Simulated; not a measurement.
# Co2O2, PBE: a self-consistent calculation at fixed positions

Program: an electronic-structure code (development build), plane waves with its own PAW datasets. The cell is a known structure type with other elements put in, at an estimated volume. It was generated, and needn't be a real material.

## Input

Lengths are in Å, energies in eV and positions fractional. Keys for the starting density, mixing and convergence are left out.

```yaml
crystal:
  lattice:
    - [4.36428186, 2.18214093, 2.18214093]
    - [2.18214093, 4.36428186, 2.18214093]
    - [2.18214093, 2.18214093, 4.36428186]
  atoms:
    - { symbol: Co, position: [0.0, 0.0, 0.0], spin: 3.0 }
    - { symbol: Co, position: [0.5, 0.5, 0.5], spin: -3.0 }
    - { symbol: O, position: [0.25, 0.25, 0.25] }
    - { symbol: O, position: [0.75, 0.75, 0.75] }
kpoints:
  mp_grid: { grid: [7, 7, 7], shift: [0.0, 0.0, 0.0] }
magnetization:
  spin_polarized: true
scf:
  occupations: { method: fermi_dirac, width: 0.0592 }
hamiltonian:
  pseudopotentials: { kind: paw }
  xc: pbe
basis:
  ecutwfc: 420
```

## Result

- Free energy: -11384.3558 eV per cell, -2846.0889 eV per atom (its zero depends on the PAW datasets)
- Energy extrapolated to zero smearing: -11384.3315 eV per cell
- Valence electrons: 46
- k-points at the start of the run: 44
- Spin: collinear
- Total spin moment of the cell: about 0.0 μB

Electrons near each atom are the smooth valence density's integral over a sphere (radii in Å: Co 1.39, O 0.95). The spheres may overlap, only waves up to 11 Å⁻¹ are summed, and the values aren't ionic charges. The spin moments are the program's own, from other spheres that don't overlap.

| Atom | Electrons | Spin moment, μB |
|---|---|---|
| Co 1 | 16.26 | 2.41 |
| Co 2 | 16.26 | -2.41 |
| O 3 | 5.68 | 0.00 |
| O 4 | 5.68 | 0.00 |

Long-wave Fourier components of the smooth valence density, as its integral over the cell times exp(-iG·r), in electrons:

| h k l | d, Å | Re | Im |
|---|---|---|---|
| 2 2 2 | 2.520 | 14.9 | 0.00 |
| 0 1 1 | 2.520 | 14.9 | 0.00 |
| 1 0 1 | 2.520 | 14.9 | 0.00 |
| 1 1 0 | 2.520 | 14.9 | 0.00 |
| 1 1 2 | 2.182 | 27.2 | 0.00 |
| 1 2 1 | 2.182 | 27.2 | 0.00 |
| 2 1 1 | 2.182 | 27.2 | 0.00 |
| 2 3 3 | 1.543 | 18.7 | 0.00 |
| 3 3 2 | 1.543 | 18.7 | 0.00 |
| 0 1 -1 | 1.543 | 18.5 | 0.00 |
| 1 0 -1 | 1.543 | 18.5 | 0.00 |
| 1 -1 0 | 1.543 | 18.5 | 0.00 |
| 3 2 3 | 1.543 | 18.7 | 0.00 |
| 3 3 4 | 1.316 | 9.42 | 0.00 |

This state isn't known to be the ground state.
